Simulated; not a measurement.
# Ni2Cr3Zr, a composed functional: a self-consistent calculation at fixed positions

Program: an electronic-structure code (development build), plane waves with its own PAW datasets. The cell is a known structure type with other elements put in, then strained and with its atoms displaced. It was generated, and needn't be a real material.

## Input

Lengths are in Å, energies in eV and positions fractional. Keys for the starting density, mixing and convergence are left out.

```yaml
crystal:
  lattice:
    - [2.598532, 4.533622, -0.019792]
    - [-2.569418, 4.516814, -0.021092]
    - [0.001056, -0.019176, 4.237103]
  atoms:
    - { symbol: Ni, position: [0.323345, 0.341495, 0.001326] }
    - { symbol: Ni, position: [0.65879, 0.672917, 0.015982] }
    - { symbol: Cr, position: [0.477242, 0.514803, 0.502875] }
    - { symbol: Cr, position: [0.506968, 0.004547, 0.49391] }
    - { symbol: Cr, position: [0.022664, 0.482474, 0.496693] }
    - { symbol: Zr, position: [0.998653, 0.0021, 0.001081] }
kpoints:
  mp_grid: { grid: [4, 4, 4], shift: [0.0, 0.0, 0.5] }
magnetization:
  spin_polarized: false
scf:
  occupations: { method: fermi_dirac, width: 0.0822 }
  lower_state_search: "off"
hamiltonian:
  pseudopotentials: { kind: paw }
  xc: { exchange: { pbe: 0.47, rpw86: 0.53 }, correlation: pbesol }
basis:
  ecutwfc: 420
```

## Result

- Free energy: -26111.5881 eV per cell, -4351.9313 eV per atom (its zero depends on the PAW datasets)
- Energy extrapolated to zero smearing: -26111.4693 eV per cell
- Valence electrons: 90
- k-points at the start of the run: 32
- Spin: not polarised

Electrons near each atom are the smooth valence density's integral over a sphere (radii in Å: Ni 1.38, Cr 1.40, Zr 1.40). The spheres may overlap, only waves up to 11 Å⁻¹ are summed, and the values aren't ionic charges.

| Atom | Electrons |
|---|---|
| Ni 1 | 17.68 |
| Ni 2 | 17.60 |
| Cr 3 | 13.36 |
| Cr 4 | 13.37 |
| Cr 5 | 13.40 |
| Zr 6 | 9.71 |

Long-wave Fourier components of the smooth valence density, as its integral over the cell times exp(-iG·r), in electrons:

| h k l | d, Å | Re | Im |
|---|---|---|---|
| 1 1 0 | 4.525 | -18.9 | 1.59 |
| 1 0 0 | 4.500 | -18.6 | -3.62 |
| 0 1 0 | 4.475 | -18.9 | 0.08 |
| 0 0 1 | 4.237 | 5.24 | -2.20 |
| 1 1 -1 | 3.107 | 2.91 | -3.08 |
| 1 0 -1 | 3.091 | 0.91 | 0.80 |
| 0 1 -1 | 3.084 | 0.50 | 0.61 |
| 1 1 1 | 3.079 | 0.67 | -0.18 |
| 1 0 1 | 3.079 | 3.04 | 2.33 |
| 0 1 1 | 3.069 | 2.63 | 1.27 |
| 2 1 0 | 2.613 | 21.9 | 0.62 |
| 1 2 0 | 2.598 | 21.6 | 0.88 |
| 1 -1 0 | 2.584 | 21.4 | 6.82 |
| 2 2 0 | 2.263 | 14.6 | -1.08 |

This state isn't known to be the ground state.
